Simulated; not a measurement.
# ScTi2Si2, r2SCAN0: a self-consistent calculation at fixed positions

Program: an electronic-structure code (development build), plane waves with its own PAW datasets. The cell is a known structure type with other elements put in, at an estimated volume. It was generated, and needn't be a real material.

## Input

Lengths are in Å, energies in eV and positions fractional. Keys for the starting density, mixing and convergence are left out.

```yaml
crystal:
  lattice:
    - [0.0, 3.87564725, 0.0]
    - [3.87564725, 0.0, 0.0]
    - [1.93782362, 1.93782362, -4.9487434]
  atoms:
    - { symbol: Sc, position: [0.0, 0.0, 0.0] }
    - { symbol: Ti, position: [0.75, 0.25, 0.5], spin: 1.0 }
    - { symbol: Ti, position: [0.25, 0.75, 0.5], spin: 1.0 }
    - { symbol: Si, position: [0.375, 0.375, 0.25] }
    - { symbol: Si, position: [0.625, 0.625, 0.75] }
kpoints:
  mp_grid: { grid: [5, 5, 4], shift: [0, 0, 0] }
magnetization:
  spin_polarized: true
scf:
  occupations: { method: fermi_dirac }
hamiltonian:
  pseudopotentials: { kind: paw }
  xc: r2scan0
basis:
  ecutwfc: 500
```

## Result

- Free energy: -8424.3171 eV per cell, -1684.8634 eV per atom (its zero depends on the PAW datasets)
- Energy extrapolated to zero smearing: -8424.3090 eV per cell
- Valence electrons: 43
- k-points at the start of the run: 33
- Spin: collinear
- Total spin moment of the cell: about 0.1 μB

Electrons near each atom are the smooth valence density's integral over a sphere (radii in Å: Sc 1.40, Ti 1.40, Si 1.40). The spheres may overlap, only waves up to 11 Å⁻¹ are summed, and the values aren't ionic charges. The spin moments are the program's own, from other spheres that don't overlap.

| Atom | Electrons | Spin moment, μB |
|---|---|---|
| Sc 1 | 9.42 | 0.01 |
| Ti 2 | 11.68 | 0.09 |
| Ti 3 | 11.68 | -0.04 |
| Si 4 | 4.17 | 0.00 |
| Si 5 | 4.17 | 0.00 |

Long-wave Fourier components of the smooth valence density, as its integral over the cell times exp(-iG·r), in electrons:

| h k l | d, Å | Re | Im |
|---|---|---|---|
| 0 0 1 | 4.949 | -11.1 | 0.00 |
| 0 1 0 | 3.609 | 4.80 | 0.00 |
| 0 1 1 | 3.609 | 4.80 | 0.00 |
| 1 0 0 | 3.609 | 4.80 | 0.00 |
| 1 0 1 | 3.609 | 4.80 | 0.00 |
| 1 1 1 | 2.740 | -6.00 | 0.00 |
| 1 -1 0 | 2.740 | -6.00 | 0.00 |
| 0 1 2 | 2.512 | 6.16 | 0.00 |
| 0 1 -1 | 2.512 | 6.16 | 0.00 |
| 1 0 2 | 2.512 | 6.16 | 0.00 |
| 1 0 -1 | 2.512 | 6.16 | 0.00 |
| 0 0 2 | 2.474 | 16.2 | 0.00 |
| 1 1 0 | 2.397 | 16.7 | 0.00 |
| 1 1 2 | 2.397 | 16.7 | 0.00 |

This state isn't known to be the ground state.
